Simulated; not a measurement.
# Pd4S2, PBE: a self-consistent calculation at fixed positions

Program: an electronic-structure code (development build), plane waves with its own PAW datasets. The cell is a known structure type with other elements put in, then strained and with its atoms displaced. It was generated, and needn't be a real material.

## Input

Lengths are in Å, energies in eV and positions fractional. Keys for the starting density, mixing and convergence are left out.

```yaml
crystal:
  lattice:
    - [-0.065156, 3.748914, 3.572348]
    - [3.432502, -0.052209, 3.559401]
    - [3.466258, 3.769723, -0.085966]
  atoms:
    - { symbol: Pd, position: [0.621876, 0.675194, 0.605481] }
    - { symbol: Pd, position: [0.053493, 0.673923, 0.669831] }
    - { symbol: Pd, position: [0.669125, 0.633536, 0.115061] }
    - { symbol: Pd, position: [0.650572, 0.176835, 0.573313] }
    - { symbol: S, position: [0.994299, 0.022444, 0.944013] }
    - { symbol: S, position: [0.252226, 0.201512, 0.28418] }
kpoints:
  mp_grid: { grid: [4, 4, 4], shift: [0.0, 0.0, 0.5] }
magnetization:
  spin_polarized: false
scf:
  occupations: { method: fermi_dirac }
  lower_state_search: "off"
hamiltonian:
  pseudopotentials: { kind: paw }
  xc: pbe
basis:
  ecutwfc: 420
```

## Result

- Free energy: -29689.7029 eV per cell, -4948.2838 eV per atom (its zero depends on the PAW datasets)
- Energy extrapolated to zero smearing: -29689.5949 eV per cell
- Valence electrons: 84
- k-points at the start of the run: 32
- Spin: not polarised

Electrons near each atom are the smooth valence density's integral over a sphere (radii in Å: Pd 1.40, S 1.32). The spheres may overlap, only waves up to 11 Å⁻¹ are summed, and the values aren't ionic charges.

| Atom | Electrons |
|---|---|
| Pd 1 | 17.54 |
| Pd 2 | 17.84 |
| Pd 3 | 17.77 |
| Pd 4 | 17.56 |
| S 5 | 5.07 |
| S 6 | 5.02 |

Long-wave Fourier components of the smooth valence density, as its integral over the cell times exp(-iG·r), in electrons:

| h k l | d, Å | Re | Im |
|---|---|---|---|
| 0 0 1 | 4.234 | -17.4 | 15.7 |
| 1 0 0 | 4.205 | -8.26 | 25.4 |
| 0 1 0 | 4.176 | -11.2 | 18.8 |
| 1 1 1 | 4.100 | -19.9 | -10.8 |
| 1 0 1 | 3.785 | 4.56 | 1.84 |
| 1 1 0 | 3.607 | -3.71 | -1.66 |
| 0 1 1 | 3.481 | -9.80 | 2.80 |
| 0 1 -1 | 2.638 | 4.60 | 2.90 |
| 2 1 1 | 2.586 | 2.22 | -9.49 |
| 1 -1 0 | 2.574 | 5.68 | -7.85 |
| 1 1 2 | 2.550 | 2.48 | 0.84 |
| 1 0 -1 | 2.541 | 5.41 | -9.31 |
| 1 2 1 | 2.470 | 3.99 | 2.59 |
| 1 0 2 | 2.267 | 8.63 | 17.8 |

This state isn't known to be the ground state.
